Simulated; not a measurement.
# BFH2, a composed functional: a self-consistent calculation at fixed positions

Program: an electronic-structure code (development build), plane waves with its own PAW datasets. The system is an isolated atom, molecule or cluster in a periodic box.

## Input

Lengths are in Å, energies in eV and positions fractional. Keys for the starting density, mixing and convergence are left out.

```yaml
crystal:
  lattice:
    - [11.168287, 0.0, 0.0]
    - [0.0, 10.189699, 0.0]
    - [0.0, 0.0, 11.533666]
  atoms:
    - { symbol: B, position: [0.500687818, 0.501952595, 0.501348557] }
    - { symbol: F, position: [0.580054678, 0.460275595, 0.406641719] }
    - { symbol: H, position: [0.419945322, 0.539724405, 0.470295656] }
    - { symbol: H, position: [0.51823364, 0.498059124, 0.593358281] }
kpoints:
  mp_grid: { grid: [1, 1, 1], shift: [0, 0, 0] }
magnetization:
  spin_polarized: false
scf:
  occupations: { method: gaussian, width: 0.118 }
hamiltonian:
  pseudopotentials: { kind: paw }
  xc:
    exchange: pbe
    correlation: pbe
    exx: { coeff: 0.29, omega: 0.168 }
basis:
  ecutwfc: 420
```

## Result

- Free energy: -995.4126 eV per cell, -248.8532 eV per atom (its zero depends on the PAW datasets)
- Valence electrons: 12
- k-points at the start of the run: 1
- Spin: not polarised

Electrons near each atom are the smooth valence density's integral over a sphere (radii in Å: B 1.15, F 0.96, H 0.66). The spheres may overlap, only waves up to 11 Å⁻¹ are summed, and the values aren't ionic charges.

| Atom | Electrons |
|---|---|
| B 1 | 3.75 |
| F 2 | 6.75 |
| H 3 | 0.95 |
| H 4 | 0.90 |

Long-wave Fourier components of the smooth valence density, as its integral over the cell times exp(-iG·r), in electrons:

| h k l | d, Å | Re | Im |
|---|---|---|---|
| 0 0 1 | 11.534 | -10.3 | -3.55 |
| 1 0 0 | 11.168 | -10.6 | 3.05 |
| 0 1 0 | 10.190 | -11.3 | -1.47 |
| 1 0 1 | 8.023 | 10.8 | 0.56 |
| 1 0 -1 | 8.023 | 7.39 | -5.39 |
| 0 1 1 | 7.636 | 8.80 | 4.49 |
| 0 1 -1 | 7.636 | 10.6 | -2.17 |
| 1 1 0 | 7.527 | 11.0 | -1.62 |
| 1 -1 0 | 7.527 | 9.06 | -4.15 |
| 1 1 1 | 6.304 | -10.3 | -1.97 |
| 1 1 -1 | 6.304 | -8.58 | 4.55 |
| 1 -1 1 | 6.304 | -10.2 | 0.95 |
| 1 -1 -1 | 6.304 | -5.40 | 5.60 |
| 0 0 2 | 5.767 | 5.93 | 5.60 |

This state isn't known to be the ground state.
